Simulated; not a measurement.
# Ni2Cl4, r2SCAN: a self-consistent calculation at fixed positions

Program: an electronic-structure code (development build), plane waves with its own PAW datasets. The cell is a known structure type with other elements put in, at an estimated volume. It was generated, and needn't be a real material.

## Input

Lengths are in Å, energies in eV and positions fractional. Keys for the starting density, mixing and convergence are left out.

```yaml
crystal:
  lattice:
    - [5.75359895, 0.0, 0.0]
    - [0.0, 5.75359895, 0.0]
    - [0.0, 0.0, 3.78213792]
  atoms:
    - { symbol: Ni, position: [0.0, 0.0, 0.0], spin: 2.0 }
    - { symbol: Ni, position: [0.5, 0.5, 0.5], spin: -2.0 }
    - { symbol: Cl, position: [0.304, 0.304, 0.0] }
    - { symbol: Cl, position: [0.696, 0.696, 0.0] }
    - { symbol: Cl, position: [0.804, 0.196, 0.5] }
    - { symbol: Cl, position: [0.196, 0.804, 0.5] }
kpoints:
  mp_grid: { grid: [3, 3, 5], shift: [0.5, 0.5, 0.0] }
magnetization:
  spin_polarized: true
scf:
  occupations: { method: fermi_dirac }
hamiltonian:
  pseudopotentials: { kind: paw }
  xc: r2scan
basis:
  ecutwfc: 500
```

## Result

- Free energy: -16030.4295 eV per cell, -2671.7383 eV per atom (its zero depends on the PAW datasets)
- Energy extrapolated to zero smearing: -16030.4295 eV per cell
- Valence electrons: 64
- k-points at the start of the run: 12
- Spin: collinear
- Total spin moment of the cell: about 0.0 μB

Electrons near each atom are the smooth valence density's integral over a sphere (radii in Å: Ni 1.38, Cl 1.28). The spheres may overlap, only waves up to 11 Å⁻¹ are summed, and the values aren't ionic charges. The spin moments are the program's own, from other spheres that don't overlap.

| Atom | Electrons | Spin moment, μB |
|---|---|---|
| Ni 1 | 17.01 | 1.61 |
| Ni 2 | 17.01 | -1.61 |
| Cl 3 | 6.24 | -0.04 |
| Cl 4 | 6.24 | -0.04 |
| Cl 5 | 6.24 | 0.04 |
| Cl 6 | 6.24 | 0.04 |

Long-wave Fourier components of the smooth valence density, as its integral over the cell times exp(-iG·r), in electrons:

| h k l | d, Å | Re | Im |
|---|---|---|---|
| 1 1 0 | 4.068 | 32.0 | 0.00 |
| 1 -1 0 | 4.068 | 32.0 | 0.00 |
| 0 1 1 | 3.160 | 22.4 | 0.00 |
| 0 1 -1 | 3.160 | 22.4 | 0.00 |
| 1 0 1 | 3.160 | 22.4 | 0.00 |
| 1 0 -1 | 3.160 | 22.4 | 0.00 |
| 0 2 0 | 2.877 | 16.2 | 0.00 |
| 2 0 0 | 2.877 | 16.2 | 0.00 |
| 1 1 1 | 2.770 | -11.0 | 0.00 |
| 1 1 -1 | 2.770 | -11.0 | 0.00 |
| 1 -1 1 | 2.770 | 11.0 | 0.00 |
| 1 -1 -1 | 2.770 | 11.0 | 0.00 |
| 1 2 0 | 2.573 | 6.44 | 0.00 |
| 1 -2 0 | 2.573 | -6.44 | 0.00 |

This state isn't known to be the ground state.
